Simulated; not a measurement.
# Cr4S8Cd2, PBE: a self-consistent calculation at fixed positions

Program: an electronic-structure code (development build), plane waves with its own PAW datasets. The cell is strained, with displaced atoms. It was generated, and needn't be a real material.

## Input

Lengths are in Å, energies in eV and positions fractional. Keys for the starting density, mixing and convergence are left out.

```yaml
crystal:
  lattice:
    - [-0.113317, 5.107411, 5.033453]
    - [4.846754, -0.0569, 4.977036]
    - [4.931167, 5.135406, -0.141312]
  atoms:
    - { symbol: Cr, position: [0.623123, 0.621097, 0.650114] }
    - { symbol: Cr, position: [0.09845, 0.612788, 0.633177] }
    - { symbol: Cr, position: [0.644608, 0.619907, 0.122524] }
    - { symbol: Cr, position: [0.604996, 0.098585, 0.641398] }
    - { symbol: S, position: [0.381827, 0.380668, 0.418185] }
    - { symbol: S, position: [0.431181, 0.849562, 0.847802] }
    - { symbol: S, position: [0.398671, 0.358275, 0.832025] }
    - { symbol: S, position: [0.881026, 0.409539, 0.847117] }
    - { symbol: S, position: [0.836391, 0.372342, 0.396292] }
    - { symbol: S, position: [0.863175, 0.859267, 0.85836] }
    - { symbol: S, position: [0.383347, 0.834742, 0.405025] }
    - { symbol: S, position: [0.886844, 0.871508, 0.404868] }
    - { symbol: Cd, position: [0.97937, 0.00932, 0.012627] }
    - { symbol: Cd, position: [0.241445, 0.250477, 0.25929] }
kpoints:
  mp_grid: { grid: [3, 3, 3], shift: [0.0, 0.5, 0.5] }
magnetization:
  spin_polarized: false
scf:
  occupations: { method: fermi_dirac }
  lower_state_search: "off"
hamiltonian:
  pseudopotentials: { kind: paw }
  xc: pbe
basis:
  ecutwfc: 420
```

## Result

- Free energy: -37240.4020 eV per cell, -2660.0287 eV per atom (its zero depends on the PAW datasets)
- Energy extrapolated to zero smearing: -37240.0563 eV per cell
- Valence electrons: 144
- k-points at the start of the run: 14
- Spin: not polarised

Electrons near each atom are the smooth valence density's integral over a sphere (radii in Å: Cr 1.40, S 1.32, Cd 1.40). The spheres may overlap, only waves up to 11 Å⁻¹ are summed, and the values aren't ionic charges.

| Atom | Electrons |
|---|---|
| Cr 1 | 13.56 |
| Cr 2 | 13.78 |
| Cr 3 | 13.30 |
| Cr 4 | 13.82 |
| S 5 | 5.48 |
| S 6 | 5.64 |
| S 7 | 5.41 |
| S 8 | 5.65 |
| S 9 | 5.40 |
| S 10 | 5.49 |
| S 11 | 5.36 |
| S 12 | 5.50 |
| Cd 13 | 18.98 |
| Cd 14 | 18.92 |

Long-wave Fourier components of the smooth valence density, as its integral over the cell times exp(-iG·r), in electrons:

| h k l | d, Å | Re | Im |
|---|---|---|---|
| 0 0 1 | 5.935 | -3.02 | 6.25 |
| 1 0 0 | 5.894 | -0.25 | 6.23 |
| 0 1 0 | 5.800 | -2.00 | 1.28 |
| 1 1 1 | 5.716 | -0.29 | -7.67 |
| 1 0 1 | 5.149 | -1.48 | 0.74 |
| 1 1 0 | 5.072 | -6.94 | -0.08 |
| 0 1 1 | 4.943 | -2.19 | -1.40 |
| 0 1 -1 | 3.644 | 30.6 | 2.36 |
| 1 0 -1 | 3.612 | 30.2 | 9.99 |
| 2 1 1 | 3.584 | 30.3 | -0.05 |
| 1 -1 0 | 3.577 | 29.9 | 1.41 |
| 1 1 2 | 3.555 | 31.3 | 4.27 |
| 1 2 1 | 3.472 | 29.9 | -0.02 |
| 1 0 2 | 3.110 | 29.7 | 21.7 |

This state isn't known to be the ground state.
